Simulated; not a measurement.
# Cr2O6Pb2, r2SCAN: a self-consistent calculation at fixed positions

Program: an electronic-structure code (development build), plane waves with its own PAW datasets. The cell is a known structure type with other elements put in, at an estimated volume. It was generated, and needn't be a real material.

## Input

Lengths are in Å, energies in eV and positions fractional. Keys for the starting density, mixing and convergence are left out.

```yaml
crystal:
  lattice:
    - [3.89552559, 0.0, 0.0]
    - [0.0, 3.89552559, 0.0]
    - [0.0, 0.0, 7.79105117]
  atoms:
    - { symbol: Cr, position: [0.0, 0.0, 0.0], spin: 2.0 }
    - { symbol: Cr, position: [0.0, 0.0, 0.5], spin: 2.0 }
    - { symbol: O, position: [0.5, 0.0, 0.0] }
    - { symbol: O, position: [0.5, 0.0, 0.5] }
    - { symbol: O, position: [0.0, 0.5, 0.0] }
    - { symbol: O, position: [0.0, 0.5, 0.5] }
    - { symbol: O, position: [0.0, 0.0, 0.25] }
    - { symbol: O, position: [0.0, 0.0, 0.75] }
    - { symbol: Pb, position: [0.5, 0.5, 0.25] }
    - { symbol: Pb, position: [0.5, 0.5, 0.75] }
kpoints:
  mp_grid: { grid: [5, 5, 3], shift: [0.0, 0.0, 0.5] }
magnetization:
  spin_polarized: true
scf:
  occupations: { method: fermi_dirac }
hamiltonian:
  pseudopotentials: { kind: paw }
  xc: r2scan
basis:
  ecutwfc: 500
```

## Result

- Free energy: -34020.4082 eV per cell, -3402.0408 eV per atom (its zero depends on the PAW datasets)
- Energy extrapolated to zero smearing: -34020.3277 eV per cell
- Valence electrons: 92
- k-points at the start of the run: 12
- Spin: collinear
- Total spin moment of the cell: about 4.0 μB

Electrons near each atom are the smooth valence density's integral over a sphere (radii in Å: Cr 1.40, O 0.95, Pb 1.40). The spheres may overlap, only waves up to 11 Å⁻¹ are summed, and the values aren't ionic charges. The spin moments are the program's own, from other spheres that don't overlap.

| Atom | Electrons | Spin moment, μB |
|---|---|---|
| Cr 1 | 14.26 | 1.88 |
| Cr 2 | 14.26 | 1.88 |
| O 3 | 5.70 | -0.07 |
| O 4 | 5.70 | -0.07 |
| O 5 | 5.70 | -0.07 |
| O 6 | 5.70 | -0.07 |
| O 7 | 5.70 | -0.07 |
| O 8 | 5.70 | -0.07 |
| Pb 9 | 11.76 | -0.03 |
| Pb 10 | 11.76 | -0.03 |

Long-wave Fourier components of the smooth valence density, as its integral over the cell times exp(-iG·r), in electrons:

| h k l | d, Å | Re | Im |
|---|---|---|---|
| 0 1 0 | 3.896 | 12.9 | 0.00 |
| 1 0 0 | 3.896 | 12.9 | 0.00 |
| 0 0 2 | 3.896 | 12.9 | 0.00 |
| 1 1 0 | 2.755 | 22.4 | 0.00 |
| 1 -1 0 | 2.755 | 22.4 | 0.00 |
| 0 1 2 | 2.755 | 22.4 | 0.00 |
| 0 1 -2 | 2.755 | 22.4 | 0.00 |
| 1 0 2 | 2.755 | 22.4 | 0.00 |
| 1 0 -2 | 2.755 | 22.4 | 0.00 |
| 1 1 2 | 2.249 | -16.8 | 0.00 |
| 1 1 -2 | 2.249 | -16.8 | 0.00 |
| 1 -1 2 | 2.249 | -16.8 | 0.00 |
| 1 -1 -2 | 2.249 | -16.8 | 0.00 |
| 0 2 0 | 1.948 | 38.4 | 0.00 |

This state isn't known to be the ground state.
